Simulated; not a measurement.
# CsBiCl3, LDA: a self-consistent calculation at fixed positions

Program: an electronic-structure code (development build), plane waves with its own PAW datasets. The cell is a known structure type with other elements put in, at an estimated volume. It was generated, and needn't be a real material.

## Input

Lengths are in Å, energies in eV and positions fractional. Keys for the starting density, mixing and convergence are left out.

```yaml
crystal:
  lattice:
    - [5.717932, 0.0, 0.0]
    - [0.0, 5.717932, 0.0]
    - [0.0, 0.0, 5.717932]
  atoms:
    - { symbol: Cs, position: [0.0, 0.0, 0.0] }
    - { symbol: Bi, position: [0.5, 0.5, 0.5] }
    - { symbol: Cl, position: [0.0, 0.5, 0.5] }
    - { symbol: Cl, position: [0.5, 0.0, 0.5] }
    - { symbol: Cl, position: [0.5, 0.5, 0.0] }
kpoints:
  mp_grid: { grid: [3, 3, 3], shift: [0.0, 0.0, 0.0] }
magnetization:
  spin_polarized: false
scf:
  occupations: { method: gaussian, width: 0.037 }
  lower_state_search: "off"
hamiltonian:
  pseudopotentials: { kind: paw }
  xc: lda
basis:
  ecutwfc: 420
```

## Result

- Free energy: -20728.2874 eV per cell, -4145.6575 eV per atom (its zero depends on the PAW datasets)
- Energy extrapolated to zero smearing: -20728.2837 eV per cell
- Valence electrons: 45
- k-points at the start of the run: 4
- Spin: not polarised

Electrons near each atom are the smooth valence density's integral over a sphere (radii in Å: Cs 1.40, Bi 1.40, Cl 1.28). The spheres may overlap, only waves up to 11 Å⁻¹ are summed, and the values aren't ionic charges.

| Atom | Electrons |
|---|---|
| Cs 1 | 6.64 |
| Bi 2 | 12.61 |
| Cl 3 | 6.13 |
| Cl 4 | 6.13 |
| Cl 5 | 6.13 |

Long-wave Fourier components of the smooth valence density, as its integral over the cell times exp(-iG·r), in electrons:

| h k l | d, Å | Re | Im |
|---|---|---|---|
| 0 0 1 | 5.718 | -11.6 | 0.00 |
| 0 1 0 | 5.718 | -11.6 | 0.00 |
| 1 0 0 | 5.718 | -11.6 | 0.00 |
| 0 1 1 | 4.043 | 9.90 | 0.00 |
| 0 1 -1 | 4.043 | 9.90 | 0.00 |
| 1 0 1 | 4.043 | 9.90 | 0.00 |
| 1 0 -1 | 4.043 | 9.90 | 0.00 |
| 1 1 0 | 4.043 | 9.90 | 0.00 |
| 1 -1 0 | 4.043 | 9.90 | 0.00 |
| 1 1 1 | 3.301 | 6.86 | 0.00 |
| 1 1 -1 | 3.301 | 6.86 | 0.00 |
| 1 -1 1 | 3.301 | 6.86 | 0.00 |
| 1 -1 -1 | 3.301 | 6.86 | 0.00 |
| 0 0 2 | 2.859 | 19.9 | 0.00 |

This state isn't known to be the ground state.
